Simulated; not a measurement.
# KBrO3, HSE06: a self-consistent calculation at fixed positions

Program: an electronic-structure code (development build), plane waves with its own PAW datasets. The cell is a known structure type with other elements put in, at an estimated volume, with no exact symmetry. It was generated, and needn't be a real material.

## Input

Lengths are in Å, energies in eV and positions fractional. Keys for the starting density, mixing and convergence are left out.

```yaml
crystal:
  lattice:
    - [4.43957147, 0.06989678, -0.05479638]
    - [0.3794172, 4.38277841, -0.11570212]
    - [0.25969089, 0.17870697, 4.35311556]
  atoms:
    - { symbol: K, position: [0.966139, 0.001042, 0.968202] }
    - { symbol: Br, position: [0.50721, 0.507728, 0.513831] }
    - { symbol: O, position: [0.575385, 0.589858, 0.134511] }
    - { symbol: O, position: [0.128442, 0.604516, 0.604175] }
    - { symbol: O, position: [0.564523, 0.138988, 0.578274] }
kpoints:
  mp_grid: { grid: [2, 2, 2], shift: [0, 0, 0] }
magnetization:
  spin_polarized: false
scf:
  occupations: { method: fermi_dirac, width: 0.0535 }
hamiltonian:
  pseudopotentials: { kind: paw }
  xc: hse06
basis:
  ecutwfc: 420
```

## Result

The hybrid ran on the mesh above. Its free energy and density were then corrected to a 4×4×4 mesh, by adding the change that a PBE run showed between the two meshes.

- Free energy: -6019.9187 eV per cell, -1203.9837 eV per atom (its zero depends on the PAW datasets)
- Valence electrons: 34
- k-points at the start of the run: 8
- Spin: not polarised

Electrons near each atom are the smooth valence density's integral over a sphere (radii in Å: K 1.40, Br 1.40, O 0.95). The spheres may overlap, only waves up to 11 Å⁻¹ are summed, and the values aren't ionic charges.

| Atom | Electrons |
|---|---|
| K 1 | 7.88 |
| Br 2 | 7.93 |
| O 3 | 5.70 |
| O 4 | 5.70 |
| O 5 | 5.79 |

Long-wave Fourier components of the smooth valence density, as the integral over the cell of the density times exp(-iG·r), in electrons:

| h k l | d, Å | Re | Im |
|---|---|---|---|
| 1 0 0 | 4.412 | -3.60 | 2.30 |
| 0 1 0 | 4.377 | -2.83 | 2.24 |
| 0 0 1 | 4.359 | -3.00 | 3.46 |
| 1 1 0 | 3.278 | 8.73 | 5.95 |
| 1 0 1 | 3.175 | 8.80 | 7.18 |
| 0 1 1 | 3.112 | 7.25 | 5.12 |
| 0 1 -1 | 3.066 | 3.48 | -0.53 |
| 1 0 -1 | 3.032 | 3.36 | -0.40 |
| 1 -1 0 | 2.961 | 3.26 | 0.14 |
| 1 1 1 | 2.679 | -1.86 | -9.16 |
| 1 1 -1 | 2.565 | 12.0 | -6.39 |
| 1 -1 1 | 2.474 | 11.5 | -3.61 |
| 1 -1 -1 | 2.426 | 10.2 | 7.87 |
| 2 0 0 | 2.206 | 8.39 | -7.47 |

This state isn't known to be the ground state.
